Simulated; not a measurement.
# H4Se8, a composed functional: a self-consistent calculation at fixed positions

Program: an electronic-structure code (development build), plane waves with its own PAW datasets. The cell is a known structure type with other elements put in, at an estimated volume, with no exact symmetry. It was generated, and needn't be a real material.

## Input

Lengths are in Å, energies in eV and positions fractional. Keys for the starting density, mixing and convergence are left out.

```yaml
crystal:
  lattice:
    - [5.70666088, 0.00231183, -0.00064458]
    - [0.00231183, 5.6988626, 0.00317462]
    - [-0.00064458, 0.00317462, 5.70203118]
  atoms:
    - { symbol: H, position: [0.99425, 0.982323, 0.017269] }
    - { symbol: H, position: [0.504033, 0.988196, 0.519257] }
    - { symbol: H, position: [0.496163, 0.491145, 0.011317] }
    - { symbol: H, position: [0.969717, 0.48529, 0.491114] }
    - { symbol: Se, position: [0.368662, 0.406989, 0.37928] }
    - { symbol: Se, position: [0.114174, 0.593552, 0.862593] }
    - { symbol: Se, position: [0.858621, 0.119928, 0.602112] }
    - { symbol: Se, position: [0.582894, 0.898996, 0.09632] }
    - { symbol: Se, position: [0.624449, 0.627539, 0.624574] }
    - { symbol: Se, position: [0.882019, 0.411051, 0.120153] }
    - { symbol: Se, position: [0.11604, 0.889558, 0.380647] }
    - { symbol: Se, position: [0.414072, 0.147575, 0.881668] }
kpoints:
  mp_grid: { grid: [3, 3, 3], shift: [0.0, 0.0, 0.0] }
magnetization:
  spin_polarized: false
scf:
  occupations: { method: tetrahedron }
  lower_state_search: "off"
hamiltonian:
  pseudopotentials: { kind: paw }
  xc: { exchange: { pbe: 0.19, rpw86: 0.81 }, correlation: pbe }
basis:
  ecutwfc: 420
```

## Result

- Free energy: -44023.8481 eV per cell, -3668.6540 eV per atom (its zero depends on the PAW datasets)
- Valence electrons: 132
- k-points at the start of the run: 14
- Spin: not polarised

Electrons near each atom are the smooth valence density's integral over a sphere (radii in Å: H 0.66, Se 1.40). The spheres may overlap, only waves up to 11 Å⁻¹ are summed, and the values aren't ionic charges.

| Atom | Electrons |
|---|---|
| H 1 | 0.48 |
| H 2 | 0.49 |
| H 3 | 0.50 |
| H 4 | 0.49 |
| Se 5 | 14.86 |
| Se 6 | 14.96 |
| Se 7 | 14.88 |
| Se 8 | 15.11 |
| Se 9 | 14.87 |
| Se 10 | 14.97 |
| Se 11 | 14.85 |
| Se 12 | 15.15 |

Long-wave Fourier components of the smooth valence density, as its integral over the cell times exp(-iG·r), in electrons:

| h k l | d, Å | Re | Im |
|---|---|---|---|
| 1 0 0 | 5.707 | -3.45 | 1.34 |
| 0 0 1 | 5.702 | -0.43 | 1.52 |
| 0 1 0 | 5.699 | -4.31 | -0.82 |
| 1 1 0 | 4.034 | -3.89 | 4.36 |
| 1 0 -1 | 4.034 | -0.55 | 2.27 |
| 1 0 1 | 4.033 | -8.79 | -2.68 |
| 0 1 1 | 4.033 | -0.59 | -3.15 |
| 1 -1 0 | 4.031 | -5.47 | 1.63 |
| 0 1 -1 | 4.029 | -1.94 | -0.65 |
| 1 1 1 | 3.294 | -42.2 | -2.84 |
| 1 -1 -1 | 3.293 | -32.6 | -2.93 |
| 1 1 -1 | 3.292 | -32.4 | 4.00 |
| 1 -1 1 | 3.290 | -36.1 | -3.81 |
| 2 0 0 | 2.853 | 13.2 | 0.34 |

This state isn't known to be the ground state.
